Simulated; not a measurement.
# Ca2Mo2O8, r2SCAN: a self-consistent calculation at fixed positions

Program: an electronic-structure code (development build), plane waves with its own PAW datasets. The cell is strained, with displaced atoms. It was generated, and needn't be a real material.

## Input

Lengths are in Å, energies in eV and positions fractional. Keys for the starting density, mixing and convergence are left out.

```yaml
crystal:
  lattice:
    - [-2.52033231, 5.36691319, 2.58138503]
    - [2.47440031, -5.3647717, 2.61503232]
    - [2.43270168, 5.32380422, -2.57833404]
  atoms:
    - { symbol: Ca, position: [0.61199956, 0.24742236, 0.85805613] }
    - { symbol: Ca, position: [0.38847607, 0.74946984, 0.13876049] }
    - { symbol: Mo, position: [0.11994073, 0.24745317, 0.36902778] }
    - { symbol: Mo, position: [0.87885611, 0.74570401, 0.62375012] }
    - { symbol: O, position: [0.17682455, 0.11637623, 0.86294499] }
    - { symbol: O, position: [0.74819354, 0.37429094, 0.55324686] }
    - { symbol: O, position: [0.82090662, 0.8770353, 0.12987898] }
    - { symbol: O, position: [0.25102959, 0.61994284, 0.44202059] }
    - { symbol: O, position: [0.04251335, 0.32465409, 0.71789859] }
    - { symbol: O, position: [0.39519692, 0.17742432, 0.21733528] }
    - { symbol: O, position: [0.95734613, 0.67778011, 0.28528683] }
    - { symbol: O, position: [0.60479999, 0.82213414, 0.78151484] }
kpoints:
  mp_grid: { grid: [4, 5, 4], shift: [0.0, 0.0, 0.5] }
magnetization:
  spin_polarized: false
scf:
  occupations: { method: fermi_dirac, width: 0.0833 }
  lower_state_search: "off"
hamiltonian:
  pseudopotentials: { kind: paw }
  xc: r2scan
basis:
  ecutwfc: 500
```

## Result

- Free energy: -18135.7026 eV per cell, -1511.3086 eV per atom (its zero depends on the PAW datasets)
- Energy extrapolated to zero smearing: -18135.7026 eV per cell
- Valence electrons: 96
- k-points at the start of the run: 40
- Spin: not polarised

Electrons near each atom are the smooth valence density's integral over a sphere (radii in Å: Ca 1.40, Mo 1.40, O 0.95). The spheres may overlap, only waves up to 11 Å⁻¹ are summed, and the values aren't ionic charges.

| Atom | Electrons |
|---|---|
| Ca 1 | 8.65 |
| Ca 2 | 8.66 |
| Mo 3 | 15.05 |
| Mo 4 | 15.12 |
| O 5 | 6.05 |
| O 6 | 6.02 |
| O 7 | 6.05 |
| O 8 | 6.02 |
| O 9 | 5.77 |
| O 10 | 5.75 |
| O 11 | 5.79 |
| O 12 | 5.75 |

Long-wave Fourier components of the smooth valence density, as its integral over the cell times exp(-iG·r), in electrons:

| h k l | d, Å | Re | Im |
|---|---|---|---|
| 1 -1 1 | 5.345 | 2.90 | 0.08 |
| 1 0 0 | 4.675 | 10.1 | 0.12 |
| 0 1 -1 | 4.672 | 10.0 | -0.04 |
| 1 -1 0 | 4.488 | 6.91 | -0.16 |
| 0 0 1 | 4.432 | -7.68 | -0.16 |
| 1 0 -1 | 3.570 | -0.50 | -0.06 |
| 0 1 0 | 3.565 | 0.06 | 0.06 |
| 2 -1 0 | 2.986 | 27.1 | -0.43 |
| 1 -2 1 | 2.982 | 26.9 | -0.20 |
| 0 1 -2 | 2.952 | -26.8 | 0.73 |
| 1 0 1 | 2.950 | -26.4 | -0.31 |
| 2 -1 1 | 2.940 | -5.39 | 0.03 |
| 1 -2 2 | 2.938 | -5.92 | -0.20 |
| 2 -2 1 | 2.906 | 7.67 | 0.00 |

This state isn't known to be the ground state.
